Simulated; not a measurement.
# GeErF6, a composed functional: a self-consistent calculation at fixed positions

Program: an electronic-structure code (development build), plane waves with its own PAW datasets. The cell is a known structure type with other elements put in, at an estimated volume. It was generated, and needn't be a real material.

## Input

Lengths are in Å, energies in eV and positions fractional. Keys for the starting density, mixing and convergence are left out.

```yaml
crystal:
  lattice:
    - [2.708741, 4.691669, 0.0]
    - [-2.708741, 4.691669, 0.0]
    - [0.0, -3.127779, 4.718516]
  atoms:
    - { symbol: Ge, position: [0.0, 0.0, 0.0] }
    - { symbol: Er, position: [0.5, 0.5, 0.5] }
    - { symbol: F, position: [0.421, 0.809, 0.249] }
    - { symbol: F, position: [0.019, 0.421, 0.249] }
    - { symbol: F, position: [0.809, 0.019, 0.249] }
    - { symbol: F, position: [0.579, 0.191, 0.751] }
    - { symbol: F, position: [0.981, 0.579, 0.751] }
    - { symbol: F, position: [0.191, 0.981, 0.751] }
kpoints:
  mp_grid: { grid: [4, 4, 4], shift: [0.0, 0.0, 0.0] }
magnetization:
  spin_polarized: false
scf:
  occupations: { method: fermi_dirac }
hamiltonian:
  pseudopotentials: { kind: paw }
  xc: { exchange: r2scan, correlation: pbesol }
basis:
  ecutwfc: 500
```

## Result

- Free energy: -21289.7163 eV per cell, -2661.2145 eV per atom (its zero depends on the PAW datasets)
- Energy extrapolated to zero smearing: -21289.4867 eV per cell
- Valence electrons: 78
- k-points at the start of the run: 36 (the crystal's symmetry wasn't imposed)
- Spin: not polarised

Electrons near each atom are the smooth valence density's integral over a sphere (radii in Å: Ge 1.40, Er 1.40, F 0.96). The spheres may overlap, only waves up to 11 Å⁻¹ are summed, and the values aren't ionic charges.

| Atom | Electrons |
|---|---|
| Ge 1 | 12.82 |
| Er 2 | 19.66 |
| F 3 | 6.70 |
| F 4 | 6.70 |
| F 5 | 6.70 |
| F 6 | 6.70 |
| F 7 | 6.70 |
| F 8 | 6.70 |

Long-wave Fourier components of the smooth valence density, as its integral over the cell times exp(-iG·r), in electrons:

| h k l | d, Å | Re | Im |
|---|---|---|---|
| 0 0 1 | 4.718 | -6.23 | 0.00 |
| 0 1 0 | 4.453 | -0.25 | 0.00 |
| 1 0 0 | 4.453 | -0.25 | 0.00 |
| 1 1 -1 | 4.453 | -0.25 | 0.00 |
| 0 1 -1 | 3.910 | 23.0 | 0.00 |
| 1 0 -1 | 3.910 | 23.0 | 0.00 |
| 1 1 0 | 3.910 | 23.0 | 0.00 |
| 0 1 1 | 2.825 | 26.7 | 0.00 |
| 1 0 1 | 2.825 | 26.7 | 0.00 |
| 1 1 -2 | 2.825 | 26.7 | 0.00 |
| 1 -1 0 | 2.709 | 8.69 | 0.00 |
| 1 2 -1 | 2.709 | 8.69 | 0.00 |
| 2 1 -1 | 2.709 | 8.69 | 0.00 |
| 0 1 -2 | 2.424 | -8.84 | 0.00 |

This state isn't known to be the ground state.
